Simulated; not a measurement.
# Co2Ta2, PBEsol with spin-orbit coupling: a self-consistent calculation at fixed positions

Program: an electronic-structure code (development build), plane waves with its own PAW datasets. The cell is a known structure type with other elements put in, at an estimated volume. It was generated, and needn't be a real material.

## Input

Lengths are in Å, energies in eV and positions fractional. Keys for the starting density, mixing and convergence are left out.

```yaml
crystal:
  lattice:
    - [2.98912464, 2.98912464, 0.0]
    - [2.98912464, -2.98912464, 0.0]
    - [0.0, 0.0, 2.98912464]
  atoms:
    - { symbol: Co, position: [0.0, 0.5, 0.5], spin: 3, spin_axis: [0.0, 0.0, 1.0] }
    - { symbol: Co, position: [0.5, 0.0, 0.5], spin: -3, spin_axis: [0.0, 0.0, 1.0] }
    - { symbol: Ta, position: [0.0, 0.0, 0.0] }
    - { symbol: Ta, position: [0.5, 0.5, 0.0] }
kpoints:
  mp_grid: { grid: [4, 4, 6], shift: [0.0, 0.0, 0.5] }
magnetization:
  noncollinear: true
  spin_orbit: true
scf:
  occupations: { method: methfessel_paxton, width: 0.119 }
hamiltonian:
  pseudopotentials: { kind: paw_fr }
  xc: pbesol
basis:
  ecutwfc: 420
```

## Result

- Free energy: -29844.1065 eV per cell, -7461.0266 eV per atom (its zero depends on the PAW datasets)
- Energy extrapolated to zero smearing: -29844.1072 eV per cell
- Valence electrons: 60
- k-points at the start of the run: 18
- Spin: spinor wavefunctions
- Total spin moment of the cell: about (0.0, 0.0, 0.0) μB

Electrons near each atom are the smooth valence density's integral over a sphere (radii in Å: Co 1.39, Ta 1.40). The spheres may overlap, only waves up to 11 Å⁻¹ are summed, and the values aren't ionic charges. The spin moments are the program's own, under a smooth weight round each atom that overlaps its neighbours', so an atom can show some of a neighbour's spin and they needn't add up to the total.

| Atom | Electrons | Spin moment (x, y, z), μB |
|---|---|---|
| Co 1 | 17.30 | 0.00, 0.00, 0.79 |
| Co 2 | 17.30 | 0.00, 0.00, -0.79 |
| Ta 3 | 11.58 | 0.00, 0.00, 0.00 |
| Ta 4 | 11.58 | 0.00, 0.00, 0.00 |

Long-wave Fourier components of the smooth valence density, as its integral over the cell times exp(-iG·r), in electrons:

| h k l | d, Å | Re | Im |
|---|---|---|---|
| 0 0 1 | 2.989 | -12.1 | 0.00 |
| 1 1 0 | 2.989 | -12.1 | 0.00 |
| 1 -1 0 | 2.989 | -12.1 | 0.00 |
| 0 2 0 | 2.114 | 27.6 | 0.00 |
| 1 1 1 | 2.114 | 27.6 | 0.00 |
| 1 1 -1 | 2.114 | 27.6 | 0.00 |
| 1 -1 1 | 2.114 | 27.6 | 0.00 |
| 1 -1 -1 | 2.114 | 27.6 | 0.00 |
| 2 0 0 | 2.114 | 27.6 | 0.00 |
| 0 2 1 | 1.726 | -11.6 | 0.00 |
| 0 2 -1 | 1.726 | -11.6 | 0.00 |
| 2 0 1 | 1.726 | -11.6 | 0.00 |
| 2 0 -1 | 1.726 | -11.6 | 0.00 |
| 0 0 2 | 1.495 | 17.1 | 0.00 |

This state isn't known to be the ground state.
